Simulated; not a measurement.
# B4W4Co4, a composed functional: a self-consistent calculation at fixed positions

Program: an electronic-structure code (development build), plane waves with its own PAW datasets. The cell is strained, with displaced atoms. It was generated, and needn't be a real material.

## Input

Lengths are in Å, energies in eV and positions fractional. Keys for the starting density, mixing and convergence are left out.

```yaml
crystal:
  lattice:
    - [5.795194, 0.005841, 0.211028]
    - [0.003256, 3.30665, 0.032106]
    - [0.244344, 0.066677, 6.930495]
  atoms:
    - { symbol: B, position: [0.766953, 0.235266, 0.624511] }
    - { symbol: B, position: [0.741448, 0.758564, 0.129402] }
    - { symbol: B, position: [0.249188, 0.215018, 0.86124] }
    - { symbol: B, position: [0.200555, 0.775615, 0.370646] }
    - { symbol: W, position: [0.014228, 0.279519, 0.187153] }
    - { symbol: W, position: [0.47865, 0.778006, 0.68981] }
    - { symbol: W, position: [0.478122, 0.214748, 0.325901] }
    - { symbol: W, position: [0.983562, 0.716007, 0.796101] }
    - { symbol: Co, position: [0.131155, 0.281758, 0.555085] }
    - { symbol: Co, position: [0.3566, 0.722227, 0.040685] }
    - { symbol: Co, position: [0.657427, 0.291123, 0.935336] }
    - { symbol: Co, position: [0.865044, 0.724814, 0.443799] }
kpoints:
  mp_grid: { grid: [3, 5, 3], shift: [0.0, 0.0, 0.0] }
magnetization:
  spin_polarized: false
scf:
  occupations: { method: fermi_dirac }
  lower_state_search: "off"
hamiltonian:
  pseudopotentials: { kind: paw }
  xc: { exchange: { rpbe: 0.84, pbe: 0.16 }, correlation: vwn5 }
basis:
  ecutwfc: 420
```

## Result

- Free energy: -63210.6491 eV per cell, -5267.5541 eV per atom (its zero depends on the PAW datasets)
- Energy extrapolated to zero smearing: -63210.5327 eV per cell
- Valence electrons: 136
- k-points at the start of the run: 23
- Spin: not polarised

Electrons near each atom are the smooth valence density's integral over a sphere (radii in Å: B 1.15, W 1.40, Co 1.39). The spheres may overlap, only waves up to 11 Å⁻¹ are summed, and the values aren't ionic charges.

| Atom | Electrons |
|---|---|
| B 1 | 3.09 |
| B 2 | 2.96 |
| B 3 | 3.10 |
| B 4 | 3.25 |
| W 5 | 12.59 |
| W 6 | 12.58 |
| W 7 | 12.47 |
| W 8 | 12.67 |
| Co 9 | 17.76 |
| Co 10 | 17.27 |
| Co 11 | 17.30 |
| Co 12 | 17.63 |

Long-wave Fourier components of the smooth valence density, as the integral over the cell of the density times exp(-iG·r), in electrons:

| h k l | d, Å | Re | Im |
|---|---|---|---|
| 0 0 1 | 6.916 | -1.99 | 3.15 |
| 1 0 0 | 5.784 | 3.64 | -1.83 |
| 1 0 1 | 4.602 | -22.2 | -0.13 |
| 1 0 -1 | 4.288 | -18.3 | 2.16 |
| 0 0 2 | 3.458 | 17.1 | 3.08 |
| 0 1 0 | 3.306 | -9.57 | 0.39 |
| 1 0 2 | 3.066 | -20.3 | -2.98 |
| 0 1 1 | 3.006 | -9.08 | -0.49 |
| 0 1 -1 | 2.961 | 2.70 | 2.01 |
| 2 0 0 | 2.892 | 11.9 | 3.99 |
| 1 0 -2 | 2.879 | 19.1 | 2.98 |
| 1 1 0 | 2.872 | -5.30 | -2.47 |
| 1 -1 0 | 2.869 | -5.48 | -0.29 |
| 2 0 1 | 2.739 | 6.63 | -0.71 |

This state isn't known to be the ground state. Spin polarisation was switched off, and a magnetic state may lie much lower.
